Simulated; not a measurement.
# Al15N16, r2SCAN: a self-consistent calculation at fixed positions

Program: an electronic-structure code (development build), plane waves with its own PAW datasets. The cell is a slab in vacuum. It was generated, and needn't be a real material.

## Input

Lengths are in Å, energies in eV and positions fractional. Keys for the starting density, mixing and convergence are left out.

```yaml
crystal:
  lattice:
    - [12.49425692, 0.0, 0.0]
    - [-6.24712846, 10.82034389, 0.0]
    - [0.0, 0.0, 12.0]
  atoms:
    - { symbol: Al, position: [0.0, 0.25, 0.5] }
    - { symbol: Al, position: [0.0, 0.5, 0.5] }
    - { symbol: Al, position: [0.0, 0.75, 0.5] }
    - { symbol: Al, position: [0.25, 0.0, 0.5] }
    - { symbol: Al, position: [0.25, 0.25, 0.5] }
    - { symbol: Al, position: [0.25, 0.5, 0.5] }
    - { symbol: Al, position: [0.25, 0.75, 0.5] }
    - { symbol: Al, position: [0.5, 0.0, 0.5] }
    - { symbol: Al, position: [0.5, 0.25, 0.5] }
    - { symbol: Al, position: [0.5, 0.5, 0.5] }
    - { symbol: Al, position: [0.5, 0.75, 0.5] }
    - { symbol: Al, position: [0.75, 0.0, 0.5] }
    - { symbol: Al, position: [0.75, 0.25, 0.5] }
    - { symbol: Al, position: [0.75, 0.5, 0.5] }
    - { symbol: Al, position: [0.75, 0.75, 0.5] }
    - { symbol: "N", position: [0.083333333, 0.166666667, 0.5], spin: 0.3333 }
    - { symbol: "N", position: [0.083333333, 0.416666667, 0.5] }
    - { symbol: "N", position: [0.083333333, 0.666666667, 0.5] }
    - { symbol: "N", position: [0.083333333, 0.916666667, 0.5], spin: 0.3333 }
    - { symbol: "N", position: [0.333333333, 0.166666667, 0.5] }
    - { symbol: "N", position: [0.333333333, 0.416666667, 0.5] }
    - { symbol: "N", position: [0.333333333, 0.666666667, 0.5] }
    - { symbol: "N", position: [0.333333333, 0.916666667, 0.5] }
    - { symbol: "N", position: [0.583333333, 0.166666667, 0.5] }
    - { symbol: "N", position: [0.583333333, 0.416666667, 0.5] }
    - { symbol: "N", position: [0.583333333, 0.666666667, 0.5] }
    - { symbol: "N", position: [0.583333333, 0.916666667, 0.5] }
    - { symbol: "N", position: [0.833333333, 0.166666667, 0.5] }
    - { symbol: "N", position: [0.833333333, 0.416666667, 0.5] }
    - { symbol: "N", position: [0.833333333, 0.666666667, 0.5] }
    - { symbol: "N", position: [0.833333333, 0.916666667, 0.5], spin: 0.3333 }
kpoints:
  mp_grid: { grid: [2, 2, 1], shift: [0.0, 0.0, 0.0] }
magnetization:
  spin_polarized: true
scf:
  occupations: { method: gaussian, width: 0.0471 }
hamiltonian:
  pseudopotentials: { kind: paw }
  xc: r2scan
basis:
  ecutwfc: 500
total_charge: -2
```

## Result

- Free energy: -14287.9391 eV per cell, -460.9013 eV per atom (its zero depends on the PAW datasets)
- Energy extrapolated to zero smearing: -14287.9335 eV per cell
- Valence electrons: 127
- k-points at the start of the run: 2
- Spin: collinear
- Total spin moment of the cell: about 1.0 μB

Electrons near each atom are the smooth valence density's integral over a sphere (radii in Å: Al 1.40, N 1.02). The spheres may overlap, only waves up to 11 Å⁻¹ are summed, and the values aren't ionic charges. The spin moments are the program's own, from other spheres that don't overlap.

| Atom | Electrons | Spin moment, μB |
|---|---|---|
| Al 1 | 3.41 | 0.00 |
| Al 2 | 3.42 | 0.00 |
| Al 3 | 3.41 | 0.00 |
| Al 4 | 3.41 | 0.00 |
| Al 5 | 3.41 | 0.00 |
| Al 6 | 3.40 | 0.00 |
| Al 7 | 3.40 | 0.00 |
| Al 8 | 3.42 | 0.00 |
| Al 9 | 3.42 | 0.00 |
| Al 10 | 3.42 | 0.00 |
| Al 11 | 3.40 | 0.00 |
| Al 12 | 3.41 | 0.00 |
| Al 13 | 3.42 | 0.00 |
| Al 14 | 3.42 | 0.00 |
| Al 15 | 3.41 | 0.00 |
| N 16 | 4.83 | 0.26 |
| N 17 | 5.14 | 0.01 |
| N 18 | 5.14 | 0.01 |
| N 19 | 4.83 | 0.26 |
| N 20 | 5.14 | 0.00 |
| N 21 | 5.14 | 0.01 |
| N 22 | 5.15 | 0.00 |
| N 23 | 5.14 | 0.01 |
| N 24 | 5.15 | 0.00 |
| N 25 | 5.15 | 0.00 |
| N 26 | 5.14 | 0.01 |
| N 27 | 5.14 | 0.01 |
| N 28 | 5.14 | 0.00 |
| N 29 | 5.15 | 0.00 |
| N 30 | 5.14 | 0.00 |
| N 31 | 4.83 | 0.26 |

Long-wave Fourier components of the smooth valence density, as its integral over the cell times exp(-iG·r), in electrons:

| h k l | d, Å | Re | Im |
|---|---|---|---|
| 0 0 1 | 12.000 | -121 | 0.00 |
| 0 1 0 | 10.820 | -2.05 | 0.05 |
| 1 0 0 | 10.820 | -2.05 | -0.05 |
| 1 -1 0 | 10.820 | -2.05 | 0.05 |
| 0 1 1 | 8.036 | 1.95 | -0.02 |
| 0 1 -1 | 8.036 | 1.95 | -0.02 |
| 1 0 1 | 8.036 | 1.95 | 0.02 |
| 1 0 -1 | 8.036 | 1.95 | 0.02 |
| 1 -1 1 | 8.036 | 1.95 | -0.02 |
| 1 -1 -1 | 8.036 | 1.95 | -0.02 |
| 1 1 0 | 6.247 | -1.70 | 0.00 |
| 1 -2 0 | 6.247 | -1.70 | 0.00 |
| 2 -1 0 | 6.247 | -1.70 | 0.00 |
| 0 0 2 | 6.000 | 105 | 0.00 |

This state isn't known to be the ground state.
